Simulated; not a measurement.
# P8Cd4, a composed functional: a self-consistent calculation at fixed positions

Program: an electronic-structure code (development build), plane waves with its own PAW datasets. The cell is a crystal's, with a point defect. It was generated, and needn't be a real material.

## Input

Lengths are in Å, energies in eV and positions fractional. Keys for the starting density, mixing and convergence are left out.

```yaml
crystal:
  lattice:
    - [9.975483, 0.077689, -0.068384]
    - [0.042438, 5.304577, -0.060634]
    - [-0.035718, -0.057977, 5.105026]
  atoms:
    - { symbol: P, position: [0.008063, 0.271871, 0.946602] }
    - { symbol: P, position: [0.013707, 0.719782, 0.437863] }
    - { symbol: P, position: [0.510909, 0.764684, 0.450927] }
    - { symbol: P, position: [0.491629, 0.247995, 0.933675] }
    - { symbol: Cd, position: [0.107511, 0.442603, 0.607307] }
    - { symbol: P, position: [0.871688, 0.532586, 0.098188] }
    - { symbol: P, position: [0.381608, 0.933835, 0.083029] }
    - { symbol: P, position: [0.624423, 0.048694, 0.557668] }
    - { symbol: Cd, position: [0.15621, 0.100014, 0.28297] }
    - { symbol: P, position: [0.849292, 0.908825, 0.748809] }
    - { symbol: Cd, position: [0.353212, 0.625167, 0.746944] }
    - { symbol: Cd, position: [0.65471, 0.410558, 0.269141] }
kpoints:
  mp_grid: { grid: [2, 4, 4], shift: [0.5, 0.5, 0.5] }
magnetization:
  spin_polarized: false
scf:
  occupations: { method: fermi_dirac }
  lower_state_search: "off"
hamiltonian:
  pseudopotentials: { kind: paw }
  xc: { exchange: { pbe: 0.23, slater: 0.77 }, correlation: lyp }
basis:
  ecutwfc: 420
```

## Result

- Free energy: -38184.9841 eV per cell, -3182.0820 eV per atom (its zero depends on the PAW datasets)
- Energy extrapolated to zero smearing: -38184.9242 eV per cell
- Valence electrons: 120
- k-points at the start of the run: 16
- Spin: not polarised

Electrons near each atom are the smooth valence density's integral over a sphere (radii in Å: P 1.39, Cd 1.40). The spheres may overlap, only waves up to 11 Å⁻¹ are summed, and the values aren't ionic charges.

| Atom | Electrons |
|---|---|
| P 1 | 4.91 |
| P 2 | 5.26 |
| P 3 | 4.99 |
| P 4 | 4.55 |
| Cd 5 | 19.64 |
| P 6 | 4.65 |
| P 7 | 4.66 |
| P 8 | 4.79 |
| Cd 9 | 18.95 |
| P 10 | 4.11 |
| Cd 11 | 19.04 |
| Cd 12 | 18.99 |

Long-wave Fourier components of the smooth valence density, as its integral over the cell times exp(-iG·r), in electrons:

| h k l | d, Å | Re | Im |
|---|---|---|---|
| 1 0 0 | 9.974 | 2.46 | -20.9 |
| 0 1 0 | 5.303 | -23.7 | -10.3 |
| 0 0 1 | 5.104 | -16.8 | -4.84 |
| 2 0 0 | 4.987 | -0.89 | -26.2 |
| 1 1 0 | 4.713 | 8.26 | -14.5 |
| 1 -1 0 | 4.652 | -0.28 | 7.44 |
| 1 0 -1 | 4.569 | -25.4 | 8.42 |
| 1 0 1 | 4.519 | 8.11 | 5.94 |
| 0 1 -1 | 3.720 | 28.9 | 15.1 |
| 2 1 0 | 3.661 | -34.9 | 5.52 |
| 0 1 1 | 3.636 | -12.8 | -16.0 |
| 2 -1 0 | 3.605 | 32.5 | 1.74 |
| 2 0 -1 | 3.591 | 31.1 | 14.2 |
| 2 0 1 | 3.543 | -32.1 | 30.6 |

This state isn't known to be the ground state.
